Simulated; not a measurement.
# NdF6Rb2Ce, PBE: a self-consistent calculation at fixed positions

Program: an electronic-structure code (development build), plane waves with its own PAW datasets. The cell is a known structure type with other elements put in, at an estimated volume. It was generated, and needn't be a real material.

## Input

Lengths are in Å, energies in eV and positions fractional. Keys for the starting density, mixing and convergence are left out.

```yaml
crystal:
  lattice:
    - [0.0, 6.47732753, 0.0]
    - [6.47732753, 0.0, 0.0]
    - [3.23866427, 3.23866427, -4.58683482]
  atoms:
    - { symbol: Nd, position: [0.0, 0.0, 0.0] }
    - { symbol: F, position: [0.221, 0.221, 0.558] }
    - { symbol: F, position: [0.779, 0.779, 0.442] }
    - { symbol: F, position: [0.243, 0.196, 0.0] }
    - { symbol: F, position: [0.196, 0.757, 0.0] }
    - { symbol: F, position: [0.757, 0.804, 0.0] }
    - { symbol: F, position: [0.804, 0.243, 0.0] }
    - { symbol: Rb, position: [0.25, 0.75, 0.5] }
    - { symbol: Rb, position: [0.75, 0.25, 0.5] }
    - { symbol: Ce, position: [0.5, 0.5, 0.0] }
kpoints:
  mp_grid: { grid: [4, 4, 4], shift: [0.0, 0.0, 0.0] }
magnetization:
  spin_polarized: false
scf:
  occupations: { method: fermi_dirac }
hamiltonian:
  pseudopotentials: { kind: paw }
  xc: pbe
basis:
  ecutwfc: 420
```

## Result

- Free energy: -25299.1145 eV per cell, -2529.9115 eV per atom (its zero depends on the PAW datasets)
- Energy extrapolated to zero smearing: -25298.5571 eV per cell
- Valence electrons: 86
- k-points at the start of the run: 14
- Spin: not polarised

Electrons near each atom are the smooth valence density's integral over a sphere (radii in Å: Nd 1.40, F 0.96, Rb 1.40, Ce 1.40). The spheres may overlap, only waves up to 11 Å⁻¹ are summed, and the values aren't ionic charges.

| Atom | Electrons |
|---|---|
| Nd 1 | 12.60 |
| F 2 | 6.77 |
| F 3 | 6.77 |
| F 4 | 6.77 |
| F 5 | 6.77 |
| F 6 | 6.77 |
| F 7 | 6.77 |
| Rb 8 | 7.47 |
| Rb 9 | 7.47 |
| Ce 10 | 9.40 |

Long-wave Fourier components of the smooth valence density, as its integral over the cell times exp(-iG·r), in electrons:

| h k l | d, Å | Re | Im |
|---|---|---|---|
| 0 1 1 | 5.291 | 9.40 | 0.00 |
| 1 0 1 | 5.291 | 9.40 | 0.00 |
| 0 1 0 | 5.291 | 9.40 | 0.00 |
| 1 0 0 | 5.291 | 9.40 | 0.00 |
| 0 0 1 | 4.587 | 18.7 | 0.00 |
| 1 1 1 | 4.580 | 18.3 | 0.00 |
| 1 -1 0 | 4.580 | 18.3 | 0.00 |
| 1 1 2 | 3.241 | 11.4 | 0.00 |
| 1 -1 1 | 3.241 | 11.4 | 0.00 |
| 1 -1 -1 | 3.241 | 11.4 | 0.00 |
| 1 1 0 | 3.241 | 11.4 | 0.00 |
| 0 2 1 | 3.239 | 12.9 | 0.00 |
| 2 0 1 | 3.239 | 12.9 | 0.00 |
| 0 1 2 | 2.765 | 0.40 | 0.00 |

This state isn't known to be the ground state.
